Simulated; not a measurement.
# Mn4P4Yb2, PBE +U: a self-consistent calculation at fixed positions

Program: an electronic-structure code (development build), plane waves with its own PAW datasets. The cell is a known structure type with other elements put in, at an estimated volume. It was generated, and needn't be a real material.

## Input

Lengths are in Å, energies in eV and positions fractional. Keys for the starting density, mixing and convergence are left out.

```yaml
crystal:
  lattice:
    - [0.0, 6.92395173, 0.0]
    - [-1.99877477, 3.46197586, 6.68140444]
    - [1.99877477, 3.46197586, 6.68140444]
  atoms:
    - { symbol: Mn, position: [0.01635, 0.31705, 0.31695] }
    - { symbol: Mn, position: [0.51635, 0.81705, 0.81695] }
    - { symbol: Mn, position: [0.48365, 0.18295, 0.18305] }
    - { symbol: Mn, position: [0.98365, 0.68295, 0.68305] }
    - { symbol: P, position: [0.2039, 0.1295, 0.1294] }
    - { symbol: P, position: [0.7039, 0.6295, 0.6294] }
    - { symbol: P, position: [0.2961, 0.3705, 0.3706] }
    - { symbol: P, position: [0.7961, 0.8705, 0.8706] }
    - { symbol: Yb, position: [0.0, 0.0, 0.0] }
    - { symbol: Yb, position: [0.5, 0.5, 0.5] }
kpoints:
  mp_grid: { grid: [3, 5, 5], shift: [0.5, 0.5, 0.5] }
magnetization:
  spin_polarized: true
scf:
  occupations: { method: fermi_dirac }
hamiltonian:
  pseudopotentials: { kind: paw }
  xc: pbe
  hubbard:
    projectors: all-electron-ortho-atomic
    sites:
      - { species: Mn, l: d, u_eff: 1.81 }
      - { species: Yb, l: f, u_eff: 6.52 }
basis:
  ecutwfc: 420
```

## Result

- Free energy: -46210.8905 eV per cell, -4621.0891 eV per atom (its zero depends on the PAW datasets)
- Energy extrapolated to zero smearing: -46210.8836 eV per cell
- Valence electrons: 128
- k-points at the start of the run: 38 (the crystal's symmetry wasn't imposed)
- Spin: collinear
- Total spin moment of the cell: about 0.0 μB

Electrons near each atom are the smooth valence density's integral over a sphere (radii in Å: Mn 1.40, P 1.39, Yb 1.40). The spheres may overlap, only waves up to 11 Å⁻¹ are summed, and the values aren't ionic charges. The spin moments are the program's own, from other spheres that don't overlap.

| Atom | Electrons | Spin moment, μB |
|---|---|---|
| Mn 1 | 14.34 | -3.79 |
| Mn 2 | 14.34 | 3.79 |
| Mn 3 | 14.34 | -3.79 |
| Mn 4 | 14.34 | 3.79 |
| P 5 | 4.82 | 0.00 |
| P 6 | 4.82 | 0.00 |
| P 7 | 4.82 | 0.00 |
| P 8 | 4.82 | 0.00 |
| Yb 9 | 22.18 | 0.00 |
| Yb 10 | 22.18 | 0.00 |

Long-wave Fourier components of the smooth valence density, as its integral over the cell times exp(-iG·r), in electrons:

| h k l | d, Å | Re | Im |
|---|---|---|---|
| 0 1 1 | 6.681 | 6.28 | 0.00 |
| 1 1 0 | 3.462 | 8.53 | 0.00 |
| 1 0 1 | 3.462 | 8.56 | 0.00 |
| 2 1 1 | 3.462 | 8.56 | 0.00 |
| 0 2 2 | 3.341 | 21.1 | 0.00 |
| 1 0 -1 | 3.074 | 27.4 | 0.00 |
| 1 -1 0 | 3.074 | 27.3 | 0.00 |
| 1 2 1 | 3.074 | 68.1 | 0.00 |
| 1 1 2 | 3.074 | 68.1 | 0.00 |
| 2 0 0 | 3.074 | 68.1 | 0.00 |
| 2 2 2 | 3.074 | 27.3 | 0.00 |
| 1 -2 -1 | 2.404 | 62.5 | 0.00 |
| 1 -1 -2 | 2.404 | 62.4 | 0.00 |
| 1 3 2 | 2.404 | 2.24 | 0.00 |

This state isn't known to be the ground state.
